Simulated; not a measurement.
# Bi2Na6Be, a composed functional: a self-consistent calculation at fixed positions

Program: an electronic-structure code (development build), plane waves with its own PAW datasets. The cell is a crystal's, with a point defect. It was generated, and needn't be a real material.

## Input

Lengths are in Å, energies in eV and positions fractional. Keys for the starting density, mixing and convergence are left out.

```yaml
crystal:
  lattice:
    - [5.567464, -0.173694, -0.107624]
    - [-2.934156, 4.88847, -0.021481]
    - [-0.190732, -0.154078, 9.698401]
  atoms:
    - { symbol: Bi, position: [0.329192, 0.679544, 0.251924] }
    - { symbol: Bi, position: [0.677794, 0.329174, 0.749665] }
    - { symbol: Na, position: [0.005907, 0.996505, 0.243887] }
    - { symbol: Na, position: [0.007967, 0.009079, 0.756909] }
    - { symbol: Na, position: [0.356679, 0.666963, 0.588748] }
    - { symbol: Na, position: [0.666422, 0.322533, 0.086632] }
    - { symbol: Na, position: [0.324451, 0.640866, 0.926729] }
    - { symbol: Na, position: [0.66184, 0.321864, 0.426817] }
    - { symbol: Be, position: [0.05952, 0.17576, 0.997612] }
kpoints:
  mp_grid: { grid: [4, 4, 2], shift: [0.0, 0.0, 0.0] }
magnetization:
  spin_polarized: false
scf:
  occupations: { method: fermi_dirac }
  lower_state_search: "off"
hamiltonian:
  pseudopotentials: { kind: paw }
  xc: { exchange: r2scan, correlation: pbe }
basis:
  ecutwfc: 500
```

## Result

- Free energy: -33843.9603 eV per cell, -3760.4400 eV per atom (its zero depends on the PAW datasets)
- Energy extrapolated to zero smearing: -33843.9564 eV per cell
- Valence electrons: 86
- k-points at the start of the run: 20
- Spin: not polarised

Electrons near each atom are the smooth valence density's integral over a sphere (radii in Å: Bi 1.40, Na 1.40, Be 1.31). The spheres may overlap, only waves up to 11 Å⁻¹ are summed, and the values aren't ionic charges.

| Atom | Electrons |
|---|---|
| Bi 1 | 12.89 |
| Bi 2 | 12.89 |
| Na 3 | 8.29 |
| Na 4 | 8.31 |
| Na 5 | 8.20 |
| Na 6 | 8.22 |
| Na 7 | 8.29 |
| Na 8 | 8.20 |
| Be 9 | 1.35 |

Long-wave Fourier components of the smooth valence density, as its integral over the cell times exp(-iG·r), in electrons:

| h k l | d, Å | Re | Im |
|---|---|---|---|
| 0 0 1 | 9.689 | 2.41 | 0.14 |
| 1 -1 0 | 4.945 | -11.8 | 1.61 |
| 0 0 2 | 4.845 | -21.2 | -1.14 |
| 0 1 0 | 4.793 | -9.96 | -2.25 |
| 1 0 0 | 4.680 | -10.1 | -0.57 |
| 1 -1 -1 | 4.438 | -3.36 | -0.08 |
| 1 -1 1 | 4.371 | 5.82 | 2.40 |
| 0 1 -1 | 4.354 | -7.34 | 0.34 |
| 1 0 -1 | 4.300 | 9.94 | -1.68 |
| 0 1 1 | 4.240 | 7.66 | -2.49 |
| 1 0 1 | 4.133 | -3.67 | -1.30 |
| 1 -1 -2 | 3.493 | -9.63 | 0.75 |
| 0 1 -2 | 3.465 | -13.3 | -1.28 |
| 1 0 -2 | 3.454 | -13.6 | -1.22 |

This state isn't known to be the ground state.
